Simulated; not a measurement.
# PbGdAu, PBE: a self-consistent calculation at fixed positions

Program: an electronic-structure code (development build), plane waves with its own PAW datasets. The cell is a crystal's, with a point defect. It was generated, and needn't be a real material.

## Input

Lengths are in Å, energies in eV and positions fractional. Keys for the starting density, mixing and convergence are left out.

```yaml
crystal:
  lattice:
    - [-0.052705, 3.311924, 3.35648]
    - [3.367921, -0.00044, 3.304215]
    - [3.335163, 3.226902, 0.032317]
  atoms:
    - { symbol: Pb, position: [0.498212, 0.527295, 0.489432] }
    - { symbol: Gd, position: [0.978231, 0.994447, 0.015815] }
    - { symbol: Au, position: [0.261251, 0.249906, 0.241101] }
kpoints:
  mp_grid: { grid: [5, 5, 5], shift: [0.0, 0.0, 0.0] }
magnetization:
  spin_polarized: false
scf:
  occupations: { method: fermi_dirac }
  lower_state_search: "off"
hamiltonian:
  pseudopotentials: { kind: paw }
  xc: pbe
basis:
  ecutwfc: 420
```

## Result

- Free energy: -34382.4424 eV per cell, -11460.8141 eV per atom (its zero depends on the PAW datasets)
- Energy extrapolated to zero smearing: -34382.0209 eV per cell
- Valence electrons: 51
- k-points at the start of the run: 63
- Spin: not polarised

Electrons near each atom are the smooth valence density's integral over a sphere (radii in Å: Pb 1.40, Gd 1.40, Au 1.40). The spheres may overlap, only waves up to 11 Å⁻¹ are summed, and the values aren't ionic charges.

| Atom | Electrons |
|---|---|
| Pb 1 | 12.22 |
| Gd 2 | 15.96 |
| Au 3 | 18.09 |

Long-wave Fourier components of the smooth valence density, as the integral over the cell of the density times exp(-iG·r), in electrons:

| h k l | d, Å | Re | Im |
|---|---|---|---|
| 1 0 0 | 3.907 | 2.14 | -12.5 |
| 1 1 1 | 3.826 | 3.47 | 15.8 |
| 0 1 0 | 3.825 | 3.38 | -12.0 |
| 0 0 1 | 3.774 | 3.99 | -15.7 |
| 0 1 1 | 3.377 | 7.04 | -2.34 |
| 1 1 0 | 3.313 | 6.71 | 1.52 |
| 1 0 1 | 3.268 | 6.83 | 1.24 |
| 1 -1 0 | 2.379 | 22.8 | 1.21 |
| 1 0 -1 | 2.372 | 22.6 | 0.50 |
| 1 2 1 | 2.359 | 22.5 | -0.68 |
| 2 1 1 | 2.357 | 22.5 | 0.50 |
| 1 1 2 | 2.319 | 22.3 | 0.00 |
| 0 1 -1 | 2.297 | 21.7 | -0.65 |
| 1 -1 -1 | 2.049 | 3.29 | 8.04 |

This state isn't known to be the ground state. Spin polarisation was switched off, and a magnetic state may lie much lower.
